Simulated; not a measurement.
# Zn4Pd4Eu4, a composed functional: a self-consistent calculation at fixed positions

Program: an electronic-structure code (development build), plane waves with its own PAW datasets. The cell is a known structure type with other elements put in, at an estimated volume. It was generated, and needn't be a real material.

## Input

Lengths are in Å, energies in eV and positions fractional. Keys for the starting density, mixing and convergence are left out.

```yaml
crystal:
  lattice:
    - [7.08069458, 0.0, 0.0]
    - [0.0, 4.17494198, 0.0]
    - [0.0, 0.0, 8.19894883]
  atoms:
    - { symbol: Zn, position: [0.14035, 0.25, 0.06277] }
    - { symbol: Zn, position: [0.35965, 0.75, 0.56277] }
    - { symbol: Zn, position: [0.64035, 0.25, 0.43723] }
    - { symbol: Zn, position: [0.85965, 0.75, 0.93723] }
    - { symbol: Pd, position: [0.2651, 0.25, 0.37271] }
    - { symbol: Pd, position: [0.2349, 0.75, 0.87271] }
    - { symbol: Pd, position: [0.7651, 0.25, 0.12729] }
    - { symbol: Pd, position: [0.7349, 0.75, 0.62729] }
    - { symbol: Eu, position: [0.033, 0.25, 0.68027] }
    - { symbol: Eu, position: [0.467, 0.75, 0.18027] }
    - { symbol: Eu, position: [0.533, 0.25, 0.81973] }
    - { symbol: Eu, position: [0.967, 0.75, 0.31973] }
kpoints:
  mp_grid: { grid: [3, 4, 3], shift: [0.0, 0.0, 0.5] }
magnetization:
  spin_polarized: false
scf:
  occupations: { method: fermi_dirac }
  lower_state_search: "off"
hamiltonian:
  pseudopotentials: { kind: paw }
  xc: { exchange: b88, correlation: lda }
basis:
  ecutwfc: 420
```

## Result

- Free energy: -77069.0750 eV per cell, -6422.4229 eV per atom (its zero depends on the PAW datasets)
- Energy extrapolated to zero smearing: -77068.2684 eV per cell
- Valence electrons: 188
- k-points at the start of the run: 12
- Spin: not polarised

Electrons near each atom are the smooth valence density's integral over a sphere (radii in Å: Zn 1.40, Pd 1.40, Eu 1.40). The spheres may overlap, only waves up to 11 Å⁻¹ are summed, and the values aren't ionic charges.

| Atom | Electrons |
|---|---|
| Zn 1 | 11.33 |
| Zn 2 | 11.33 |
| Zn 3 | 11.33 |
| Zn 4 | 11.33 |
| Pd 5 | 17.46 |
| Pd 6 | 17.46 |
| Pd 7 | 17.46 |
| Pd 8 | 17.46 |
| Eu 9 | 14.86 |
| Eu 10 | 14.86 |
| Eu 11 | 14.86 |
| Eu 12 | 14.86 |

Long-wave Fourier components of the smooth valence density, as its integral over the cell times exp(-iG·r), in electrons:

| h k l | d, Å | Re | Im |
|---|---|---|---|
| 1 0 1 | 5.359 | 6.09 | 0.00 |
| 1 0 -1 | 5.359 | 6.09 | 0.00 |
| 0 0 2 | 4.099 | -5.21 | 0.00 |
| 0 1 1 | 3.720 | -12.0 | 0.00 |
| 0 1 -1 | 3.720 | 12.0 | 0.00 |
| 1 0 2 | 3.548 | 25.2 | 0.00 |
| 1 0 -2 | 3.548 | -25.2 | 0.00 |
| 2 0 0 | 3.540 | -18.5 | 0.00 |
| 1 1 1 | 3.293 | 13.1 | 0.00 |
| 1 1 -1 | 3.293 | 13.1 | 0.00 |
| 1 -1 1 | 3.293 | -13.1 | 0.00 |
| 1 -1 -1 | 3.293 | -13.1 | 0.00 |
| 2 0 1 | 3.250 | 8.42 | 0.00 |
| 2 0 -1 | 3.250 | -8.42 | 0.00 |

A later search on this cell and these settings reached a state 1.9 meV per atom lower, so the state above isn't the ground state.
